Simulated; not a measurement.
# Se8La6, r2SCAN: a self-consistent calculation at fixed positions

Program: an electronic-structure code (development build), plane waves with its own PAW datasets. The cell is a slab in vacuum. It was generated, and needn't be a real material.

## Input

Lengths are in Å, energies in eV and positions fractional. Keys for the starting density, mixing and convergence are left out.

```yaml
crystal:
  lattice:
    - [7.863739, 0.0, 0.0]
    - [-2.622201, -7.432002, 0.0]
    - [0.0, 0.0, 18.924604]
  atoms:
    - { symbol: Se, position: [0.866429, 0.837236, 0.199774] }
    - { symbol: Se, position: [0.38787, 0.524331, 0.322904] }
    - { symbol: Se, position: [0.293349, 0.133315, 0.150482] }
    - { symbol: Se, position: [0.852566, 0.354428, 0.097511] }
    - { symbol: Se, position: [0.88492, 0.525128, 0.317873] }
    - { symbol: Se, position: [0.603942, 0.599117, 0.028548] }
    - { symbol: Se, position: [0.609049, 0.1044, 0.265103] }
    - { symbol: Se, position: [0.275948, 0.623513, 0.144454] }
    - { symbol: La, position: [0.20789, 0.3382, 0.021788] }
    - { symbol: La, position: [0.022677, 0.279931, 0.23538] }
    - { symbol: La, position: [0.596099, 0.969938, 0.107133] }
    - { symbol: La, position: [0.020548, 0.781638, 0.062732] }
    - { symbol: La, position: [0.224939, 0.849367, 0.274385] }
    - { symbol: La, position: [0.599838, 0.467784, 0.190821] }
kpoints:
  mp_grid: { grid: [3, 3, 1], shift: [0.0, 0.0, 0.0] }
magnetization:
  spin_polarized: false
scf:
  occupations: { method: fermi_dirac, width: 0.0115 }
  lower_state_search: "off"
hamiltonian:
  pseudopotentials: { kind: paw }
  xc: r2scan
basis:
  ecutwfc: 500
```

## Result

- Free energy: -81436.4896 eV per cell, -5816.8921 eV per atom (its zero depends on the PAW datasets)
- Energy extrapolated to zero smearing: -81436.4895 eV per cell
- Valence electrons: 194
- k-points at the start of the run: 5
- Spin: not polarised

Electrons near each atom are the smooth valence density's integral over a sphere (radii in Å: Se 1.40, La 1.40). The spheres may overlap, only waves up to 11 Å⁻¹ are summed, and the values aren't ionic charges.

| Atom | Electrons |
|---|---|
| Se 1 | 15.10 |
| Se 2 | 14.90 |
| Se 3 | 15.13 |
| Se 4 | 15.12 |
| Se 5 | 14.98 |
| Se 6 | 15.01 |
| Se 7 | 15.03 |
| Se 8 | 15.11 |
| La 9 | 8.11 |
| La 10 | 8.11 |
| La 11 | 8.10 |
| La 12 | 8.10 |
| La 13 | 8.08 |
| La 14 | 8.14 |

Long-wave Fourier components of the smooth valence density, as its integral over the cell times exp(-iG·r), in electrons:

| h k l | d, Å | Re | Im |
|---|---|---|---|
| 0 0 1 | 18.925 | 69.0 | -140 |
| 0 0 2 | 9.462 | -43.5 | -56.0 |
| 0 1 0 | 7.432 | -31.7 | 4.16 |
| 1 0 0 | 7.416 | -4.64 | 3.62 |
| 0 1 1 | 6.918 | -4.78 | 15.9 |
| 0 1 -1 | 6.918 | -7.31 | -13.6 |
| 1 0 1 | 6.904 | 1.20 | 3.23 |
| 1 0 -1 | 6.904 | -3.08 | -0.21 |
| 1 -1 0 | 6.426 | -0.69 | -3.46 |
| 0 0 3 | 6.308 | 3.04 | -1.86 |
| 1 -1 1 | 6.085 | 6.95 | 11.0 |
| 1 -1 -1 | 6.085 | 16.7 | -9.85 |
| 0 1 2 | 5.845 | -14.1 | -9.14 |
| 0 1 -2 | 5.845 | -9.82 | 14.8 |

This state isn't known to be the ground state.
